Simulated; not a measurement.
# Mn2Pt6, PBE: a self-consistent calculation at fixed positions

Program: an electronic-structure code (development build), plane waves with its own PAW datasets. The cell is strained, with displaced atoms. It was generated, and needn't be a real material.

## Input

Lengths are in Å, energies in eV and positions fractional. Keys for the starting density, mixing and convergence are left out.

```yaml
crystal:
  lattice:
    - [3.979699, 0.061389, -3.956888]
    - [0.016204, 3.92789, -0.045184]
    - [3.982668, -0.02898, 3.959857]
  atoms:
    - { symbol: Mn, position: [0.000941, 0.025904, 0.989316] }
    - { symbol: Mn, position: [0.457823, 0.911431, 0.514317] }
    - { symbol: Pt, position: [0.235098, 0.440321, 0.726807] }
    - { symbol: Pt, position: [0.769176, 0.511732, 0.294758] }
    - { symbol: Pt, position: [0.971862, 0.958224, 0.494048] }
    - { symbol: Pt, position: [0.498108, 0.999821, 0.964371] }
    - { symbol: Pt, position: [0.224858, 0.540415, 0.178784] }
    - { symbol: Pt, position: [0.769503, 0.497928, 0.715241] }
kpoints:
  mp_grid: { grid: [3, 5, 3], shift: [0.0, 0.5, 0.0] }
magnetization:
  spin_polarized: false
scf:
  occupations: { method: cold, width: 0.0402 }
  lower_state_search: "off"
hamiltonian:
  pseudopotentials: { kind: paw }
  xc: pbe
basis:
  ecutwfc: 420
```

## Result

- Free energy: -82932.3958 eV per cell, -10366.5495 eV per atom (its zero depends on the PAW datasets)
- Energy extrapolated to zero smearing: -82932.3954 eV per cell
- Valence electrons: 138
- k-points at the start of the run: 23
- Spin: not polarised

Electrons near each atom are the smooth valence density's integral over a sphere (radii in Å: Mn 1.40, Pt 1.40). The spheres may overlap, only waves up to 11 Å⁻¹ are summed, and the values aren't ionic charges.

| Atom | Electrons |
|---|---|
| Mn 1 | 14.52 |
| Mn 2 | 14.51 |
| Pt 3 | 17.16 |
| Pt 4 | 17.26 |
| Pt 5 | 17.29 |
| Pt 6 | 16.96 |
| Pt 7 | 17.08 |
| Pt 8 | 17.28 |

Long-wave Fourier components of the smooth valence density, as its integral over the cell times exp(-iG·r), in electrons:

| h k l | d, Å | Re | Im |
|---|---|---|---|
| 0 0 1 | 5.616 | -3.50 | 6.51 |
| 1 0 0 | 5.611 | 7.78 | -1.02 |
| 1 0 1 | 3.981 | -1.24 | -14.1 |
| 1 0 -1 | 3.958 | -4.15 | -5.42 |
| 0 1 0 | 3.927 | -3.63 | 7.10 |
| 1 1 0 | 3.251 | -5.41 | -6.04 |
| 0 1 -1 | 3.234 | -3.41 | -11.7 |
| 0 1 1 | 3.203 | 11.5 | -5.81 |
| 1 -1 0 | 3.184 | -3.18 | 2.41 |
| 1 1 -1 | 2.820 | -2.14 | 16.4 |
| 0 0 2 | 2.808 | 5.06 | -5.02 |
| 1 1 1 | 2.807 | 0.71 | 1.98 |
| 2 0 0 | 2.805 | -1.10 | 8.46 |
| 1 -1 1 | 2.784 | -3.97 | 9.68 |

This state isn't known to be the ground state.
